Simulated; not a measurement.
# Pb3O3Yb9, r2SCAN: a self-consistent calculation at fixed positions

Program: an electronic-structure code (development build), plane waves with its own PAW datasets. The cell is a slab in vacuum. It was generated, and needn't be a real material.

## Input

Lengths are in Å, energies in eV and positions fractional. Keys for the starting density, mixing and convergence are left out.

```yaml
crystal:
  lattice:
    - [4.787363, 0.0, 0.0]
    - [0.114107, -4.963019, 0.0]
    - [0.0, 0.0, 28.95467824]
  atoms:
    - { symbol: Pb, position: [0.984984, 0.029782, 0.29356223] }
    - { symbol: Pb, position: [0.991493, 0.992649, 0.4611771] }
    - { symbol: Pb, position: [0.98111, 0.988366, 0.61164181] }
    - { symbol: O, position: [0.481025, 0.512254, 0.38557958] }
    - { symbol: O, position: [0.49333, 0.490107, 0.53979248] }
    - { symbol: O, position: [0.482818, 0.497205, 0.70077729] }
    - { symbol: Yb, position: [0.505429, 0.498989, 0.29478533] }
    - { symbol: Yb, position: [0.472859, 0.515805, 0.45523121] }
    - { symbol: Yb, position: [0.503, 0.568223, 0.62335815] }
    - { symbol: Yb, position: [0.477833, 0.048404, 0.37518791] }
    - { symbol: Yb, position: [0.485951, 0.078403, 0.54905507] }
    - { symbol: Yb, position: [0.453835, 0.052904, 0.69507652] }
    - { symbol: Yb, position: [0.041634, 0.526589, 0.38285721] }
    - { symbol: Yb, position: [0.988172, 0.572871, 0.54059164] }
    - { symbol: Yb, position: [0.977608, 0.510742, 0.70643777] }
kpoints:
  mp_grid: { grid: [4, 4, 1], shift: [0.5, 0.5, 0.0] }
magnetization:
  spin_polarized: false
scf:
  occupations: { method: fermi_dirac }
  lower_state_search: standard
hamiltonian:
  pseudopotentials: { kind: paw }
  xc: r2scan
efield:
  axis: 3
  dipole_correction: true
basis:
  ecutwfc: 500
```

## Result

- Free energy: -161733.8332 eV per cell, -10782.2555 eV per atom (its zero depends on the PAW datasets)
- Energy extrapolated to zero smearing: -161733.4917 eV per cell
- Valence electrons: 276
- k-points at the start of the run: 8
- Spin: not polarised

Electrons near each atom are the smooth valence density's integral over a sphere (radii in Å: Pb 1.40, O 0.95, Yb 1.40). The spheres may overlap, only waves up to 11 Å⁻¹ are summed, and the values aren't ionic charges.

| Atom | Electrons |
|---|---|
| Pb 1 | 12.11 |
| Pb 2 | 12.22 |
| Pb 3 | 12.32 |
| O 4 | 5.81 |
| O 5 | 5.74 |
| O 6 | 5.70 |
| Yb 7 | 21.96 |
| Yb 8 | 22.32 |
| Yb 9 | 22.21 |
| Yb 10 | 22.11 |
| Yb 11 | 22.29 |
| Yb 12 | 22.11 |
| Yb 13 | 22.24 |
| Yb 14 | 22.16 |
| Yb 15 | 22.05 |

Long-wave Fourier components of the smooth valence density, as its integral over the cell times exp(-iG·r), in electrons:

| h k l | d, Å | Re | Im |
|---|---|---|---|
| 0 0 1 | 28.955 | -182 | 8.42 |
| 0 0 2 | 14.477 | 8.21 | -4.14 |
| 0 0 3 | 9.652 | 63.6 | -5.91 |
| 0 0 4 | 7.239 | -13.4 | 2.40 |
| 0 0 5 | 5.791 | -30.9 | 20.0 |
| 0 1 0 | 4.963 | -44.3 | 0.90 |
| 0 1 1 | 4.892 | 24.1 | -1.94 |
| 0 1 -1 | 4.892 | 31.8 | -6.59 |
| 0 0 6 | 4.826 | -4.13 | -41.2 |
| 1 0 0 | 4.786 | -43.5 | -12.2 |
| 1 0 1 | 4.722 | 26.1 | 11.8 |
| 1 0 -1 | 4.722 | 31.5 | 6.53 |
| 0 1 2 | 4.695 | 6.30 | 1.94 |
| 0 1 -2 | 4.695 | -6.49 | 14.7 |

This state isn't known to be the ground state.
